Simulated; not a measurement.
# Rb4Re2B4, PBE: a self-consistent calculation at fixed positions

Program: an electronic-structure code (development build), plane waves with its own PAW datasets. The cell is a known structure type with other elements put in, then strained and with its atoms displaced. It was generated, and needn't be a real material.

## Input

Lengths are in Å, energies in eV and positions fractional. Keys for the starting density, mixing and convergence are left out.

```yaml
crystal:
  lattice:
    - [7.600554, 0.020397, -0.084754]
    - [0.020397, 7.768917, -0.249344]
    - [-0.045826, -0.134818, 4.136423]
  atoms:
    - { symbol: Rb, position: [0.208212, 0.707876, 0.506074] }
    - { symbol: Rb, position: [0.308561, 0.173562, 0.493493] }
    - { symbol: Rb, position: [0.821175, 0.319468, 0.512038] }
    - { symbol: Rb, position: [0.688189, 0.836818, 0.514866] }
    - { symbol: Re, position: [0.007906, 0.050452, 0.01649] }
    - { symbol: Re, position: [0.508591, 0.492093, 0.95193] }
    - { symbol: B, position: [0.37793, 0.917258, 0.032179] }
    - { symbol: B, position: [0.15039, 0.372057, 0.979893] }
    - { symbol: B, position: [0.576428, 0.09537, 0.991819] }
    - { symbol: B, position: [0.879412, 0.610562, 0.986492] }
kpoints:
  mp_grid: { grid: [3, 3, 4], shift: [0.5, 0.5, 0.5] }
magnetization:
  spin_polarized: false
scf:
  occupations: { method: cold, width: 0.1467 }
  lower_state_search: "off"
hamiltonian:
  pseudopotentials: { kind: paw }
  xc: pbe
basis:
  ecutwfc: 420
```

## Result

- Free energy: -35403.6804 eV per cell, -3540.3680 eV per atom (its zero depends on the PAW datasets)
- Energy extrapolated to zero smearing: -35403.6826 eV per cell
- Valence electrons: 78
- k-points at the start of the run: 18
- Spin: not polarised

Electrons near each atom are the smooth valence density's integral over a sphere (radii in Å: Rb 1.40, Re 1.40, B 1.15). The spheres may overlap, only waves up to 11 Å⁻¹ are summed, and the values aren't ionic charges.

| Atom | Electrons |
|---|---|
| Rb 1 | 7.52 |
| Rb 2 | 7.61 |
| Rb 3 | 7.55 |
| Rb 4 | 7.53 |
| Re 5 | 13.11 |
| Re 6 | 13.05 |
| B 7 | 2.24 |
| B 8 | 2.12 |
| B 9 | 2.20 |
| B 10 | 2.06 |

Long-wave Fourier components of the smooth valence density, as its integral over the cell times exp(-iG·r), in electrons:

| h k l | d, Å | Re | Im |
|---|---|---|---|
| 0 1 0 | 7.757 | 2.29 | -5.12 |
| 1 0 0 | 7.599 | -1.16 | -1.48 |
| 1 1 0 | 5.440 | 14.2 | -6.04 |
| 1 -1 0 | 5.417 | 14.6 | 1.55 |
| 0 0 1 | 4.129 | 5.83 | 3.12 |
| 0 2 0 | 3.878 | 6.30 | -3.37 |
| 2 0 0 | 3.800 | 4.73 | -0.46 |
| 0 1 -1 | 3.747 | -0.93 | 0.50 |
| 1 0 -1 | 3.662 | 1.33 | 3.13 |
| 1 0 1 | 3.595 | -1.11 | -3.55 |
| 0 1 1 | 3.551 | -1.46 | -8.12 |
| 1 2 0 | 3.460 | -13.3 | -3.68 |
| 1 -2 0 | 3.449 | 6.68 | 7.43 |
| 2 1 0 | 3.418 | 7.36 | -5.50 |

This state isn't known to be the ground state.
